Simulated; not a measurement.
# Li8Ca4, RPBE: a self-consistent calculation at fixed positions

Program: an electronic-structure code (development build), plane waves with its own PAW datasets. The cell is strained, with displaced atoms. It was generated, and needn't be a real material.

## Input

Lengths are in Å, energies in eV and positions fractional. Keys for the starting density, mixing and convergence are left out.

```yaml
crystal:
  lattice:
    - [6.368336, -0.003985, 0.003243]
    - [-3.187619, 5.512476, -0.002117]
    - [0.005287, -0.000933, 10.365601]
  atoms:
    - { symbol: Li, position: [0.17938, 0.33914, 0.248311] }
    - { symbol: Li, position: [0.82923, 0.136524, 0.748834] }
    - { symbol: Li, position: [0.662631, 0.830238, 0.242009] }
    - { symbol: Li, position: [0.827637, 0.665015, 0.748617] }
    - { symbol: Li, position: [0.197634, 0.847175, 0.240089] }
    - { symbol: Li, position: [0.33053, 0.16633, 0.748114] }
    - { symbol: Ca, position: [0.32698, 0.661172, 0.068227] }
    - { symbol: Ca, position: [0.671578, 0.343764, 0.56458] }
    - { symbol: Ca, position: [0.337292, 0.661118, 0.433785] }
    - { symbol: Ca, position: [0.639491, 0.321743, 0.937216] }
    - { symbol: Li, position: [0.999671, 0.997551, 0.013359] }
    - { symbol: Li, position: [0.98733, 0.996679, 0.507701] }
kpoints:
  mp_grid: { grid: [3, 3, 2], shift: [0.5, 0.5, 0.5] }
magnetization:
  spin_polarized: false
scf:
  occupations: { method: fermi_dirac }
  lower_state_search: "off"
hamiltonian:
  pseudopotentials: { kind: paw }
  xc: rpbe
basis:
  ecutwfc: 420
```

## Result

- Free energy: -8922.4256 eV per cell, -743.5355 eV per atom (its zero depends on the PAW datasets)
- Energy extrapolated to zero smearing: -8922.2622 eV per cell
- Valence electrons: 64
- k-points at the start of the run: 9
- Spin: not polarised

Electrons near each atom are the smooth valence density's integral over a sphere (radii in Å: Li 1.40, Ca 1.40). The spheres may overlap, only waves up to 11 Å⁻¹ are summed, and the values aren't ionic charges.

| Atom | Electrons |
|---|---|
| Li 1 | 2.61 |
| Li 2 | 2.53 |
| Li 3 | 2.60 |
| Li 4 | 2.58 |
| Li 5 | 2.61 |
| Li 6 | 2.59 |
| Ca 7 | 8.44 |
| Ca 8 | 8.39 |
| Ca 9 | 8.40 |
| Ca 10 | 8.38 |
| Li 11 | 2.46 |
| Li 12 | 2.45 |

Long-wave Fourier components of the smooth valence density, as its integral over the cell times exp(-iG·r), in electrons:

| h k l | d, Å | Re | Im |
|---|---|---|---|
| 0 0 1 | 10.366 | 0.26 | -0.48 |
| 1 -1 0 | 5.517 | -6.96 | 0.16 |
| 1 0 0 | 5.511 | -10.2 | -0.79 |
| 0 1 0 | 5.511 | -8.56 | 0.04 |
| 0 0 2 | 5.183 | 11.0 | -1.66 |
| 1 -1 1 | 4.872 | 14.6 | 0.24 |
| 1 -1 -1 | 4.868 | -14.7 | -1.48 |
| 1 0 1 | 4.868 | -15.4 | -0.95 |
| 0 1 -1 | 4.866 | -13.1 | -0.90 |
| 0 1 1 | 4.865 | 15.0 | 0.24 |
| 1 0 -1 | 4.864 | 13.8 | -1.45 |
| 1 -1 2 | 3.779 | -6.13 | -0.66 |
| 1 0 2 | 3.777 | -6.12 | -1.12 |
| 0 1 -2 | 3.776 | -7.74 | -0.48 |

This state isn't known to be the ground state.
